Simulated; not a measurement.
# Er2P2O8, PBE: a self-consistent calculation at fixed positions

Program: an electronic-structure code (development build), plane waves with its own PAW datasets. The cell is disordered. It was generated, and needn't be a real material.

## Input

Lengths are in Å, energies in eV and positions fractional. Keys for the starting density, mixing and convergence are left out.

```yaml
crystal:
  lattice:
    - [5.091849, 0.680702, -0.550754]
    - [0.365513, 5.798391, 0.444112]
    - [0.837702, -1.485259, 4.834893]
  atoms:
    - { symbol: Er, position: [0.689269, 0.728872, 0.993278] }
    - { symbol: Er, position: [0.912927, 0.173894, 0.625715] }
    - { symbol: P, position: [0.431647, 0.19888, 0.930295] }
    - { symbol: P, position: [0.534438, 0.42926, 0.331536] }
    - { symbol: O, position: [0.04718, 0.222266, 0.12183] }
    - { symbol: O, position: [0.135402, 0.463094, 0.412511] }
    - { symbol: O, position: [0.260477, 0.945385, 0.257918] }
    - { symbol: O, position: [0.213918, 0.933439, 0.913736] }
    - { symbol: O, position: [0.057482, 0.746384, 0.326115] }
    - { symbol: O, position: [0.080019, 0.730341, 0.669086] }
    - { symbol: O, position: [0.356337, 0.838829, 0.559725] }
    - { symbol: O, position: [0.708187, 0.792021, 0.50781] }
kpoints:
  mp_grid: { grid: [4, 3, 4], shift: [0.5, 0.5, 0.0] }
magnetization:
  spin_polarized: false
scf:
  occupations: { method: fermi_dirac }
  lower_state_search: "off"
hamiltonian:
  pseudopotentials: { kind: paw }
  xc: pbe
basis:
  ecutwfc: 420
```

## Result

- Free energy: -30198.7686 eV per cell, -2516.5640 eV per atom (its zero depends on the PAW datasets)
- Energy extrapolated to zero smearing: -30198.1870 eV per cell
- Valence electrons: 102
- k-points at the start of the run: 24
- Spin: not polarised

Electrons near each atom are the smooth valence density's integral over a sphere (radii in Å: Er 1.40, P 1.39, O 0.95). The spheres may overlap, only waves up to 11 Å⁻¹ are summed, and the values aren't ionic charges.

| Atom | Electrons |
|---|---|
| Er 1 | 19.91 |
| Er 2 | 19.94 |
| P 3 | 4.47 |
| P 4 | 4.35 |
| O 5 | 5.43 |
| O 6 | 5.44 |
| O 7 | 5.44 |
| O 8 | 5.51 |
| O 9 | 5.44 |
| O 10 | 5.47 |
| O 11 | 5.44 |
| O 12 | 5.46 |

Long-wave Fourier components of the smooth valence density, as its integral over the cell times exp(-iG·r), in electrons:

| h k l | d, Å | Re | Im |
|---|---|---|---|
| 0 1 0 | 5.594 | 13.4 | 15.0 |
| 1 0 0 | 5.068 | 16.8 | 6.53 |
| 0 0 1 | 5.007 | -4.92 | 5.32 |
| 0 1 -1 | 4.205 | -5.84 | 2.96 |
| 1 1 0 | 4.180 | 0.34 | -20.9 |
| 1 0 1 | 3.679 | -24.5 | 12.2 |
| 1 0 -1 | 3.455 | -5.57 | 1.71 |
| 1 -1 0 | 3.439 | 8.30 | 10.3 |
| 1 1 -1 | 3.394 | -21.4 | -18.7 |
| 0 1 1 | 3.388 | 3.55 | 17.8 |
| 1 -1 1 | 3.098 | 10.5 | -13.3 |
| 1 1 1 | 3.050 | -14.2 | 0.30 |
| 0 2 0 | 2.797 | -29.6 | -4.08 |
| 0 2 -1 | 2.700 | -13.2 | 6.89 |

This state isn't known to be the ground state.
